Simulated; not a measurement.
# Ge4Pd4, PBE: a self-consistent calculation at fixed positions

Program: an electronic-structure code (development build), plane waves with its own PAW datasets. The cell matches entry 1541126 of the Crystallography Open Database, at 0.977 times its volume per atom.

## Input

Lengths are in Å, energies in eV and positions fractional. Keys for the starting density, mixing and convergence are left out.

```yaml
crystal:
  lattice:
    - [5.736885, 0.0, 0.0]
    - [0.0, 3.453839, 0.0]
    - [0.0, 0.0, 6.210163]
  atoms:
    - { symbol: Ge, position: [0.19, 0.25, 0.575] }
    - { symbol: Ge, position: [0.31, 0.75, 0.075] }
    - { symbol: Ge, position: [0.69, 0.25, 0.925] }
    - { symbol: Ge, position: [0.81, 0.75, 0.425] }
    - { symbol: Pd, position: [0.005, 0.25, 0.188] }
    - { symbol: Pd, position: [0.495, 0.75, 0.688] }
    - { symbol: Pd, position: [0.505, 0.25, 0.312] }
    - { symbol: Pd, position: [0.995, 0.75, 0.812] }
kpoints:
  mp_grid: { grid: [3, 5, 3], shift: [0.0, 0.0, 0.5] }
magnetization:
  spin_polarized: false
scf:
  occupations: { method: fermi_dirac }
  lower_state_search: "off"
hamiltonian:
  pseudopotentials: { kind: paw }
  xc: pbe
basis:
  ecutwfc: 420
```

## Result

- Free energy: -45074.6456 eV per cell, -5634.3307 eV per atom (its zero depends on the PAW datasets)
- Energy extrapolated to zero smearing: -45074.6134 eV per cell
- Valence electrons: 128
- k-points at the start of the run: 12
- Spin: not polarised

Electrons near each atom are the smooth valence density's integral over a sphere (radii in Å: Ge 1.40, Pd 1.40). The spheres may overlap, only waves up to 11 Å⁻¹ are summed, and the values aren't ionic charges.

| Atom | Electrons |
|---|---|
| Ge 1 | 13.16 |
| Ge 2 | 13.16 |
| Ge 3 | 13.16 |
| Ge 4 | 13.16 |
| Pd 5 | 17.65 |
| Pd 6 | 17.65 |
| Pd 7 | 17.65 |
| Pd 8 | 17.65 |

Long-wave Fourier components of the smooth valence density, as its integral over the cell times exp(-iG·r), in electrons:

| h k l | d, Å | Re | Im |
|---|---|---|---|
| 1 0 1 | 4.214 | 6.84 | 0.00 |
| 1 0 -1 | 4.214 | 6.84 | 0.00 |
| 0 0 2 | 3.105 | -11.0 | 0.00 |
| 0 1 1 | 3.018 | -25.7 | 0.00 |
| 0 1 -1 | 3.018 | 25.7 | 0.00 |
| 2 0 0 | 2.868 | 17.4 | 0.00 |
| 1 0 2 | 2.731 | -28.3 | 0.00 |
| 1 0 -2 | 2.731 | 28.3 | 0.00 |
| 1 1 1 | 2.671 | 29.3 | 0.00 |
| 1 1 -1 | 2.671 | 29.3 | 0.00 |
| 1 -1 1 | 2.671 | -29.3 | 0.00 |
| 1 -1 -1 | 2.671 | -29.3 | 0.00 |
| 2 0 1 | 2.604 | 8.64 | 0.00 |
| 2 0 -1 | 2.604 | -8.64 | 0.00 |

This state isn't known to be the ground state.
